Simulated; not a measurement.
# Ce2Sn2Au2, a composed functional: a self-consistent calculation at fixed positions

Program: an electronic-structure code (development build), plane waves with its own PAW datasets. The cell is strained, with displaced atoms. It was generated, and needn't be a real material.

## Input

Lengths are in Å, energies in eV and positions fractional. Keys for the starting density, mixing and convergence are left out.

```yaml
crystal:
  lattice:
    - [2.250635, 3.86904, -0.024716]
    - [-2.413045, 3.962807, 0.031696]
    - [-0.092081, 0.006578, 7.439781]
  atoms:
    - { symbol: Ce, position: [0.008768, 0.976319, 0.01725] }
    - { symbol: Ce, position: [0.012823, 0.999896, 0.520475] }
    - { symbol: Sn, position: [0.686255, 0.615701, 0.807949] }
    - { symbol: Sn, position: [0.359877, 0.320525, 0.296588] }
    - { symbol: Au, position: [0.672224, 0.672098, 0.206662] }
    - { symbol: Au, position: [0.335003, 0.326362, 0.705251] }
kpoints:
  mp_grid: { grid: [5, 5, 3], shift: [0.5, 0.0, 0.0] }
magnetization:
  spin_polarized: false
scf:
  occupations: { method: cold, width: 0.2356 }
  lower_state_search: "off"
hamiltonian:
  pseudopotentials: { kind: paw }
  xc:
    exchange: { pbe: { weight: 1.0, kappa: 1.055, mu: 0.2166 } }
    correlation: pbesol
basis:
  ecutwfc: 420
```

## Result

- Free energy: -51583.7906 eV per cell, -8597.2984 eV per atom (its zero depends on the PAW datasets)
- Energy extrapolated to zero smearing: -51583.7116 eV per cell
- Valence electrons: 90
- k-points at the start of the run: 38
- Spin: not polarised

Electrons near each atom are the smooth valence density's integral over a sphere (radii in Å: Ce 1.40, Sn 1.40, Au 1.40). The spheres may overlap, only waves up to 11 Å⁻¹ are summed, and the values aren't ionic charges.

| Atom | Electrons |
|---|---|
| Ce 1 | 9.46 |
| Ce 2 | 9.43 |
| Sn 3 | 12.54 |
| Sn 4 | 12.51 |
| Au 5 | 18.06 |
| Au 6 | 18.06 |

Long-wave Fourier components of the smooth valence density, as the integral over the cell of the density times exp(-iG·r), in electrons:

| h k l | d, Å | Re | Im |
|---|---|---|---|
| 0 0 1 | 7.438 | 0.73 | -0.13 |
| 0 1 0 | 4.078 | -11.7 | -1.49 |
| 1 0 0 | 3.934 | -10.9 | 0.92 |
| 1 1 0 | 3.913 | -9.66 | -0.05 |
| 0 0 2 | 3.719 | -26.5 | -5.65 |
| 0 1 1 | 3.609 | 7.68 | 9.69 |
| 0 1 -1 | 3.543 | -10.3 | 14.4 |
| 1 0 -1 | 3.507 | -6.79 | 9.66 |
| 1 1 1 | 3.465 | -4.95 | -9.07 |
| 1 1 -1 | 3.462 | 5.03 | -12.0 |
| 1 0 1 | 3.449 | 8.00 | 13.3 |
| 0 1 2 | 2.778 | 23.6 | 0.33 |
| 1 0 -2 | 2.730 | 24.0 | -0.21 |
| 0 1 -2 | 2.718 | 22.1 | 4.45 |

This state isn't known to be the ground state. Spin polarisation was switched off, and a magnetic state may lie much lower.
